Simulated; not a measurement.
# Fe2Sb2, PBE +U: a self-consistent calculation at fixed positions

Program: an electronic-structure code (development build), plane waves with its own PAW datasets. The cell is a known structure type with other elements put in, at an estimated volume. It was generated, and needn't be a real material.

## Input

Lengths are in Å, energies in eV and positions fractional. Keys for the starting density, mixing and convergence are left out.

```yaml
crystal:
  lattice:
    - [5.68784486, 2.84392243, 2.84392243]
    - [2.84392243, 5.68784486, 2.84392243]
    - [2.84392243, 2.84392243, 5.68784486]
  atoms:
    - { symbol: Fe, position: [0.0, 0.0, 0.0], spin: 5.0 }
    - { symbol: Fe, position: [0.5, 0.5, 0.5], spin: 5.0 }
    - { symbol: Sb, position: [0.25, 0.25, 0.25] }
    - { symbol: Sb, position: [0.75, 0.75, 0.75] }
kpoints:
  mp_grid: { grid: [5, 5, 5], shift: [0.0, 0.0, 0.0] }
magnetization:
  spin_polarized: true
scf:
  occupations: { method: fermi_dirac, width: 0.0226 }
hamiltonian:
  pseudopotentials: { kind: paw }
  xc: pbe
  hubbard:
    projectors: all-electron-ortho-atomic
    sites: [{ species: Fe, l: d, u_eff: 4.75 }]
basis:
  ecutwfc: 420
```

## Result

- Free energy: -21924.3405 eV per cell, -5481.0851 eV per atom (its zero depends on the PAW datasets)
- Energy extrapolated to zero smearing: -21924.3369 eV per cell
- Valence electrons: 62
- k-points at the start of the run: 63 (the crystal's symmetry wasn't imposed)
- Spin: collinear
- Total spin moment of the cell: about 6.4 μB

Electrons near each atom are the smooth valence density's integral over a sphere (radii in Å: Fe 1.40, Sb 1.40). The spheres may overlap, only waves up to 11 Å⁻¹ are summed, and the values aren't ionic charges. The spin moments are the program's own, from other spheres that don't overlap.

| Atom | Electrons | Spin moment, μB |
|---|---|---|
| Fe 1 | 15.09 | 3.33 |
| Fe 2 | 15.09 | 3.33 |
| Sb 3 | 13.09 | -0.15 |
| Sb 4 | 13.09 | -0.15 |

Long-wave Fourier components of the smooth valence density, as its integral over the cell times exp(-iG·r), in electrons:

| h k l | d, Å | Re | Im |
|---|---|---|---|
| 0 0 1 | 3.430 | -0.04 | 0.00 |
| 0 1 0 | 3.430 | 0.04 | 0.00 |
| 0 1 1 | 3.284 | 4.74 | 0.00 |
| 1 0 1 | 3.284 | 4.74 | 0.00 |
| 1 1 0 | 3.284 | 4.74 | 0.00 |
| 2 2 2 | 3.284 | 4.72 | 0.00 |
| 1 1 2 | 2.844 | 38.9 | 0.00 |
| 1 2 1 | 2.844 | 38.9 | 0.00 |
| 2 1 1 | 2.844 | 38.7 | 0.00 |
| 2 2 3 | 2.189 | -0.14 | 0.00 |
| 2 3 2 | 2.189 | 0.14 | 0.00 |
| 1 0 -1 | 2.011 | 28.7 | 0.00 |
| 1 -1 0 | 2.011 | 28.7 | 0.00 |
| 0 1 -1 | 2.011 | 28.7 | 0.00 |

This state isn't known to be the ground state.
